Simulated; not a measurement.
# F6TiAg, r2SCAN: a self-consistent calculation at fixed positions

Program: an electronic-structure code (development build), plane waves with its own PAW datasets. The cell is strained, with displaced atoms. It was generated, and needn't be a real material.

## Input

Lengths are in Å, energies in eV and positions fractional. Keys for the starting density, mixing and convergence are left out.

```yaml
crystal:
  lattice:
    - [5.254428, -0.016714, -0.045657]
    - [-2.519958, 4.454656, 0.07163]
    - [-0.161, -2.88411, 4.668889]
  atoms:
    - { symbol: F, position: [0.592441, 0.46121, 0.737559] }
    - { symbol: F, position: [0.422923, 0.563166, 0.276621] }
    - { symbol: Ti, position: [0.479189, 0.008956, 0.503618] }
    - { symbol: F, position: [0.276464, 0.894346, 0.74631] }
    - { symbol: F, position: [0.716959, 0.119017, 0.264557] }
    - { symbol: F, position: [0.859983, 0.114108, 0.743307] }
    - { symbol: F, position: [0.133391, 0.855026, 0.255362] }
    - { symbol: Ag, position: [0.000908, 0.000388, 0.009312] }
kpoints:
  mp_grid: { grid: [4, 5, 4], shift: [0.0, 0.5, 0.5] }
magnetization:
  spin_polarized: false
scf:
  occupations: { method: fermi_dirac }
  lower_state_search: "off"
hamiltonian:
  pseudopotentials: { kind: paw }
  xc: r2scan
basis:
  ecutwfc: 500
```

## Result

- Free energy: -14970.9895 eV per cell, -1871.3737 eV per atom (its zero depends on the PAW datasets)
- Energy extrapolated to zero smearing: -14970.9162 eV per cell
- Valence electrons: 73
- k-points at the start of the run: 40
- Spin: not polarised

Electrons near each atom are the smooth valence density's integral over a sphere (radii in Å: F 0.96, Ti 1.40, Ag 1.40). The spheres may overlap, only waves up to 11 Å⁻¹ are summed, and the values aren't ionic charges.

| Atom | Electrons |
|---|---|
| F 1 | 6.75 |
| F 2 | 6.72 |
| Ti 3 | 12.21 |
| F 4 | 6.75 |
| F 5 | 6.73 |
| F 6 | 6.72 |
| F 7 | 6.78 |
| Ag 8 | 17.99 |

Long-wave Fourier components of the smooth valence density, as the integral over the cell of the density times exp(-iG·r), in electrons:

| h k l | d, Å | Re | Im |
|---|---|---|---|
| 0 0 1 | 4.699 | 3.70 | -0.62 |
| 1 0 0 | 4.330 | 1.45 | -0.55 |
| 1 -1 0 | 4.317 | 3.76 | -1.87 |
| 0 1 -1 | 4.206 | 2.08 | 0.22 |
| 1 0 -1 | 3.850 | 27.0 | 1.43 |
| 0 1 0 | 3.809 | 28.4 | 0.78 |
| 1 -1 1 | 3.717 | 26.3 | 1.40 |
| 1 -1 -1 | 2.823 | 14.1 | -0.01 |
| 1 0 1 | 2.776 | 16.5 | 0.02 |
| 0 1 -2 | 2.725 | 13.4 | 0.61 |
| 2 -1 0 | 2.626 | 2.50 | 1.99 |
| 1 1 -1 | 2.605 | 5.27 | 1.36 |
| 1 -2 1 | 2.557 | 3.16 | 1.17 |
| 0 1 1 | 2.412 | 8.73 | 0.47 |

This state isn't known to be the ground state.
